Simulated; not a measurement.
# CoGa17N18, PBE +U: a self-consistent calculation at fixed positions

Program: an electronic-structure code (development build), plane waves with its own PAW datasets. The cell is a crystal's, with a point defect. It was generated, and needn't be a real material.

## Input

Lengths are in Å, energies in eV and positions fractional. Keys for the starting density, mixing and convergence are left out.

```yaml
crystal:
  lattice:
    - [9.69164085, 0.0, 0.0]
    - [-4.84582043, 8.39320718, 0.0]
    - [0.0, 0.0, 5.21733333]
  atoms:
    - { symbol: Co, position: [0.111111111, 0.888888889, 0.0], spin: 5.0 }
    - { symbol: Ga, position: [0.111111111, 0.222222222, 0.0] }
    - { symbol: Ga, position: [0.111111111, 0.555555556, 0.0] }
    - { symbol: Ga, position: [0.444444444, 0.888888889, 0.0] }
    - { symbol: Ga, position: [0.444444444, 0.222222222, 0.0] }
    - { symbol: Ga, position: [0.444444444, 0.555555556, 0.0] }
    - { symbol: Ga, position: [0.777777778, 0.888888889, 0.0] }
    - { symbol: Ga, position: [0.777777778, 0.222222222, 0.0] }
    - { symbol: Ga, position: [0.777777778, 0.555555556, 0.0] }
    - { symbol: Ga, position: [0.222222222, 0.777777778, 0.5] }
    - { symbol: Ga, position: [0.222222222, 0.111111111, 0.5] }
    - { symbol: Ga, position: [0.222222222, 0.444444444, 0.5] }
    - { symbol: Ga, position: [0.555555556, 0.777777778, 0.5] }
    - { symbol: Ga, position: [0.555555556, 0.111111111, 0.5] }
    - { symbol: Ga, position: [0.555555556, 0.444444444, 0.5] }
    - { symbol: Ga, position: [0.888888889, 0.777777778, 0.5] }
    - { symbol: Ga, position: [0.888888889, 0.111111111, 0.5] }
    - { symbol: Ga, position: [0.888888889, 0.444444444, 0.5] }
    - { symbol: "N", position: [0.111111111, 0.888888889, 0.381715509] }
    - { symbol: "N", position: [0.111111111, 0.222222222, 0.379] }
    - { symbol: "N", position: [0.111111111, 0.555555556, 0.379] }
    - { symbol: "N", position: [0.444444444, 0.888888889, 0.379] }
    - { symbol: "N", position: [0.444444444, 0.222222222, 0.379] }
    - { symbol: "N", position: [0.444444444, 0.555555556, 0.379] }
    - { symbol: "N", position: [0.777777778, 0.888888889, 0.379] }
    - { symbol: "N", position: [0.777777778, 0.222222222, 0.379] }
    - { symbol: "N", position: [0.777777778, 0.555555556, 0.379] }
    - { symbol: "N", position: [0.22302167, 0.77697833, 0.878129402] }
    - { symbol: "N", position: [0.22302167, 0.112710006, 0.878129402] }
    - { symbol: "N", position: [0.222222222, 0.444444444, 0.879] }
    - { symbol: "N", position: [0.555555556, 0.777777778, 0.879] }
    - { symbol: "N", position: [0.555555556, 0.111111111, 0.879] }
    - { symbol: "N", position: [0.555555556, 0.444444444, 0.879] }
    - { symbol: "N", position: [0.887289994, 0.77697833, 0.878129402] }
    - { symbol: "N", position: [0.888888889, 0.111111111, 0.879] }
    - { symbol: "N", position: [0.888888889, 0.444444444, 0.879] }
kpoints:
  mp_grid: { grid: [2, 2, 4], shift: [0.0, 0.0, 0.5] }
magnetization:
  spin_polarized: true
scf:
  occupations: { method: fermi_dirac, width: 0.0128 }
hamiltonian:
  pseudopotentials: { kind: paw }
  xc: pbe
  hubbard:
    projectors: all-electron-ortho-atomic
    sites: [{ species: Co, l: d, u_eff: 4.62 }]
basis:
  ecutwfc: 420
total_charge: 1
```

## Result

- Free energy: -76369.8836 eV per cell, -2121.3857 eV per atom (its zero depends on the PAW datasets)
- Energy extrapolated to zero smearing: -76369.8806 eV per cell
- Valence electrons: 327
- k-points at the start of the run: 8 (the crystal's symmetry wasn't imposed)
- Spin: collinear

Electrons near each atom are the smooth valence density's integral over a sphere (radii in Å: Co 1.39, Ga 1.40, N 1.02). The spheres may overlap, only waves up to 11 Å⁻¹ are summed, and the values aren't ionic charges. The spin moments are the program's own, from other spheres that don't overlap.

| Atom | Electrons | Spin moment, μB |
|---|---|---|
| Co 1 | 16.87 | 2.13 |
| Ga 2 | 12.79 | 0.00 |
| Ga 3 | 12.79 | 0.00 |
| Ga 4 | 12.79 | 0.00 |
| Ga 5 | 12.79 | 0.00 |
| Ga 6 | 12.79 | 0.00 |
| Ga 7 | 12.79 | 0.00 |
| Ga 8 | 12.78 | 0.00 |
| Ga 9 | 12.79 | 0.00 |
| Ga 10 | 12.79 | 0.00 |
| Ga 11 | 12.79 | 0.00 |
| Ga 12 | 12.79 | 0.00 |
| Ga 13 | 12.79 | 0.00 |
| Ga 14 | 12.79 | 0.00 |
| Ga 15 | 12.79 | 0.00 |
| Ga 16 | 12.79 | 0.00 |
| Ga 17 | 12.79 | 0.00 |
| Ga 18 | 12.79 | 0.00 |
| N 19 | 4.91 | -0.12 |
| N 20 | 4.95 | -0.02 |
| N 21 | 4.95 | -0.02 |
| N 22 | 4.95 | -0.02 |
| N 23 | 4.95 | -0.02 |
| N 24 | 4.95 | 0.01 |
| N 25 | 4.95 | -0.02 |
| N 26 | 4.95 | -0.01 |
| N 27 | 4.95 | -0.02 |
| N 28 | 4.90 | -0.16 |
| N 29 | 4.90 | -0.16 |
| N 30 | 4.94 | -0.05 |
| N 31 | 4.94 | -0.05 |
| N 32 | 4.95 | -0.01 |
| N 33 | 4.94 | -0.05 |
| N 34 | 4.90 | -0.16 |
| N 35 | 4.95 | -0.01 |
| N 36 | 4.95 | -0.01 |

Eigenvalues of the Hubbard occupation matrices (spin up; spin down):

- Co 1 3d: 0.93 0.93 0.94 0.99 0.99; 0.16 0.16 0.17 0.99 0.99

Long-wave Fourier components of the smooth valence density, as its integral over the cell times exp(-iG·r), in electrons:

| h k l | d, Å | Re | Im |
|---|---|---|---|
| 1 -1 0 | 8.393 | 0.69 | -3.79 |
| 0 1 0 | 8.393 | 2.94 | 2.49 |
| 1 0 0 | 8.393 | 2.94 | -2.49 |
| 0 0 1 | 5.217 | 3.69 | 0.05 |
| 1 -2 0 | 4.846 | -1.86 | -3.22 |
| 2 -1 0 | 4.846 | -1.86 | -3.22 |
| 1 1 0 | 4.846 | 3.72 | 0.00 |
| 1 -1 1 | 4.431 | 0.66 | -3.59 |
| 1 -1 -1 | 4.431 | 0.61 | -3.61 |
| 0 1 1 | 4.431 | 2.78 | 2.36 |
| 0 1 -1 | 4.431 | 2.82 | 2.33 |
| 1 0 1 | 4.431 | 2.82 | -2.33 |
| 1 0 -1 | 4.431 | 2.78 | -2.36 |
| 2 -2 0 | 4.197 | -3.39 | -1.27 |

This state isn't known to be the ground state.
